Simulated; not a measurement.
# O8Ni2Mn4, PBE: a self-consistent calculation at fixed positions

Program: an electronic-structure code (development build), plane waves with its own PAW datasets. The cell matches entry 1530384 of the Crystallography Open Database, at 1.012 times its volume per atom.

## Input

Lengths are in Å, energies in eV and positions fractional. Keys for the starting density, mixing and convergence are left out.

```yaml
crystal:
  lattice:
    - [0.0, 4.241204, 4.241204]
    - [4.241204, 0.0, 4.241204]
    - [4.241204, 4.241204, 0.0]
  atoms:
    - { symbol: O, position: [0.385, 0.385, 0.385] }
    - { symbol: O, position: [0.405, 0.865, 0.865] }
    - { symbol: O, position: [0.385, 0.385, 0.845] }
    - { symbol: O, position: [0.865, 0.405, 0.865] }
    - { symbol: O, position: [0.845, 0.385, 0.385] }
    - { symbol: O, position: [0.865, 0.865, 0.865] }
    - { symbol: O, position: [0.385, 0.845, 0.385] }
    - { symbol: O, position: [0.865, 0.865, 0.405] }
    - { symbol: Ni, position: [0.0, 0.0, 0.0] }
    - { symbol: Ni, position: [0.25, 0.25, 0.25] }
    - { symbol: Mn, position: [0.625, 0.625, 0.625] }
    - { symbol: Mn, position: [0.125, 0.625, 0.625] }
    - { symbol: Mn, position: [0.625, 0.625, 0.125] }
    - { symbol: Mn, position: [0.625, 0.125, 0.625] }
kpoints:
  mp_grid: { grid: [4, 4, 4], shift: [0.0, 0.0, 0.0] }
magnetization:
  spin_polarized: false
scf:
  occupations: { method: fermi_dirac }
  lower_state_search: "off"
hamiltonian:
  pseudopotentials: { kind: paw }
  xc: pbe
basis:
  ecutwfc: 420
```

## Result

- Free energy: -31809.1080 eV per cell, -2272.0791 eV per atom (its zero depends on the PAW datasets)
- Energy extrapolated to zero smearing: -31808.6505 eV per cell
- Valence electrons: 144
- k-points at the start of the run: 8
- Spin: not polarised

Electrons near each atom are the smooth valence density's integral over a sphere (radii in Å: O 0.95, Ni 1.38, Mn 1.40). The spheres may overlap, only waves up to 11 Å⁻¹ are summed, and the values aren't ionic charges.

| Atom | Electrons |
|---|---|
| O 1 | 5.62 |
| O 2 | 5.62 |
| O 3 | 5.62 |
| O 4 | 5.62 |
| O 5 | 5.62 |
| O 6 | 5.62 |
| O 7 | 5.62 |
| O 8 | 5.62 |
| Ni 9 | 17.70 |
| Ni 10 | 17.70 |
| Mn 11 | 14.89 |
| Mn 12 | 14.89 |
| Mn 13 | 14.89 |
| Mn 14 | 14.89 |

Long-wave Fourier components of the smooth valence density, as its integral over the cell times exp(-iG·r), in electrons:

| h k l | d, Å | Re | Im |
|---|---|---|---|
| 0 0 1 | 4.897 | -4.94 | 4.94 |
| 0 1 0 | 4.897 | -4.94 | 4.94 |
| 1 0 0 | 4.897 | -4.94 | 4.94 |
| 1 1 1 | 4.897 | -4.94 | -4.94 |
| 0 1 -1 | 2.999 | 27.5 | 0.00 |
| 1 0 -1 | 2.999 | 27.5 | 0.00 |
| 1 1 2 | 2.999 | 27.5 | 0.00 |
| 1 2 1 | 2.999 | 27.5 | 0.00 |
| 1 -1 0 | 2.999 | 27.5 | 0.00 |
| 2 1 1 | 2.999 | 27.5 | 0.00 |
| 0 1 2 | 2.558 | 24.9 | 24.9 |
| 0 2 1 | 2.558 | 24.9 | 24.9 |
| 1 0 2 | 2.558 | 24.9 | 24.9 |
| 1 2 2 | 2.558 | 24.9 | -24.9 |

This state isn't known to be the ground state.
